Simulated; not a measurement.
# Re4Sb3, PBE: a self-consistent calculation at fixed positions

Program: an electronic-structure code (development build), plane waves with its own PAW datasets. The cell is a crystal's, with a point defect. It was generated, and needn't be a real material.

## Input

Lengths are in Å, energies in eV and positions fractional. Keys for the starting density, mixing and convergence are left out.

```yaml
crystal:
  lattice:
    - [5.340023, -0.056776, 0.105852]
    - [-0.056776, 5.392065, -0.003891]
    - [0.105852, -0.003891, 5.26555]
  atoms:
    - { symbol: Re, position: [0.138872, 0.13648, 0.141222], spin: 2, spin_axis: [0.93462, -0.22169, 0.27809] }
    - { symbol: Re, position: [0.360104, 0.859187, 0.646419], spin: 2, spin_axis: [0.32619, 0.85706, -0.39881] }
    - { symbol: Re, position: [0.633303, 0.351761, 0.856005], spin: 2, spin_axis: [0.58345, 0.77649, 0.23803] }
    - { symbol: Re, position: [0.867401, 0.641252, 0.352626], spin: 2, spin_axis: [-0.4889, -0.09468, 0.86719] }
    - { symbol: Sb, position: [0.665422, 0.155562, 0.339477] }
    - { symbol: Sb, position: [0.344784, 0.660172, 0.154677] }
    - { symbol: Sb, position: [0.169908, 0.339041, 0.647485] }
kpoints:
  mp_grid: { grid: [4, 4, 4], shift: [0.0, 0.0, 0.0] }
magnetization:
  noncollinear: true
  spin_orbit: false
scf:
  occupations: { method: fermi_dirac, width: 0.1074 }
hamiltonian:
  pseudopotentials: { kind: paw }
  xc: pbe
basis:
  ecutwfc: 420
```

## Result

- Free energy: -62917.8937 eV per cell, -8988.2705 eV per atom (its zero depends on the PAW datasets)
- Energy extrapolated to zero smearing: -62917.7315 eV per cell
- Valence electrons: 105
- k-points at the start of the run: 64
- Spin: spinor wavefunctions, with every site's spin moment under 0.01 μB

Electrons near each atom are the smooth valence density's integral over a sphere (radii in Å: Re 1.40, Sb 1.40). The spheres may overlap, only waves up to 11 Å⁻¹ are summed, and the values aren't ionic charges.

| Atom | Electrons |
|---|---|
| Re 1 | 13.42 |
| Re 2 | 13.35 |
| Re 3 | 13.36 |
| Re 4 | 13.32 |
| Sb 5 | 13.29 |
| Sb 6 | 13.28 |
| Sb 7 | 13.26 |

Long-wave Fourier components of the smooth valence density, as its integral over the cell times exp(-iG·r), in electrons:

| h k l | d, Å | Re | Im |
|---|---|---|---|
| 0 1 0 | 5.391 | -5.46 | -10.3 |
| 1 0 0 | 5.336 | -7.04 | -10.9 |
| 0 0 1 | 5.262 | -6.40 | -10.5 |
| 1 -1 0 | 3.833 | -9.97 | -0.70 |
| 1 0 1 | 3.824 | 4.26 | -11.9 |
| 0 1 -1 | 3.767 | -9.93 | 0.05 |
| 0 1 1 | 3.764 | 4.92 | -8.71 |
| 1 1 0 | 3.753 | 4.75 | -8.57 |
| 1 0 -1 | 3.674 | -11.5 | 3.27 |
| 1 -1 1 | 3.142 | 9.74 | -1.98 |
| 1 1 1 | 3.096 | 23.0 | -7.13 |
| 1 -1 -1 | 3.056 | 8.05 | 0.65 |
| 1 1 -1 | 3.017 | 10.5 | -2.20 |
| 0 2 0 | 2.696 | -15.9 | -7.72 |

This state isn't known to be the ground state.
